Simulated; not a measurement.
# Fe2Si2, r2SCAN: a self-consistent calculation at fixed positions

Program: an electronic-structure code (development build), plane waves with its own PAW datasets. The cell is a known structure type with other elements put in, at an estimated volume. It was generated, and needn't be a real material.

## Input

Lengths are in Å, energies in eV and positions fractional. Keys for the starting density, mixing and convergence are left out.

```yaml
crystal:
  lattice:
    - [3.97293506, 0.0, 0.0]
    - [1.98646753, -4.71292167, 0.0]
    - [0.0, 0.0, -3.26415932]
  atoms:
    - { symbol: Fe, position: [0.14, 0.72, 0.75] }
    - { symbol: Fe, position: [0.86, 0.28, 0.25] }
    - { symbol: Si, position: [0.438, 0.124, 0.75] }
    - { symbol: Si, position: [0.562, 0.876, 0.25] }
kpoints:
  mp_grid: { grid: [5, 4, 6], shift: [0.5, 0.0, 0.0] }
magnetization:
  spin_polarized: false
scf:
  occupations: { method: fermi_dirac }
  lower_state_search: "off"
hamiltonian:
  pseudopotentials: { kind: paw }
  xc: r2scan
basis:
  ecutwfc: 500
```

## Result

- Free energy: -10244.0774 eV per cell, -2561.0194 eV per atom (its zero depends on the PAW datasets)
- Energy extrapolated to zero smearing: -10243.9641 eV per cell
- Valence electrons: 40
- k-points at the start of the run: 44
- Spin: not polarised

Electrons near each atom are the smooth valence density's integral over a sphere (radii in Å: Fe 1.40, Si 1.40). The spheres may overlap, only waves up to 11 Å⁻¹ are summed, and the values aren't ionic charges.

| Atom | Electrons |
|---|---|
| Fe 1 | 15.31 |
| Fe 2 | 15.31 |
| Si 3 | 4.04 |
| Si 4 | 4.04 |

Long-wave Fourier components of the smooth valence density, as its integral over the cell times exp(-iG·r), in electrons:

| h k l | d, Å | Re | Im |
|---|---|---|---|
| 0 1 0 | 4.713 | -1.74 | 0.00 |
| 1 0 0 | 3.661 | 12.9 | 0.00 |
| 1 1 0 | 3.661 | 12.9 | 0.00 |
| 0 1 1 | 2.683 | -20.0 | 0.00 |
| 0 1 -1 | 2.683 | 20.0 | 0.00 |
| 1 2 0 | 2.464 | -18.1 | 0.00 |
| 1 -1 0 | 2.464 | -18.1 | 0.00 |
| 1 0 1 | 2.436 | 15.6 | 0.00 |
| 1 0 -1 | 2.436 | -15.6 | 0.00 |
| 1 1 1 | 2.436 | -15.6 | 0.00 |
| 1 1 -1 | 2.436 | 15.6 | 0.00 |
| 0 2 0 | 2.357 | -17.9 | 0.00 |
| 2 1 0 | 1.986 | 16.8 | 0.00 |
| 1 2 1 | 1.967 | -7.92 | 0.00 |

This state isn't known to be the ground state.
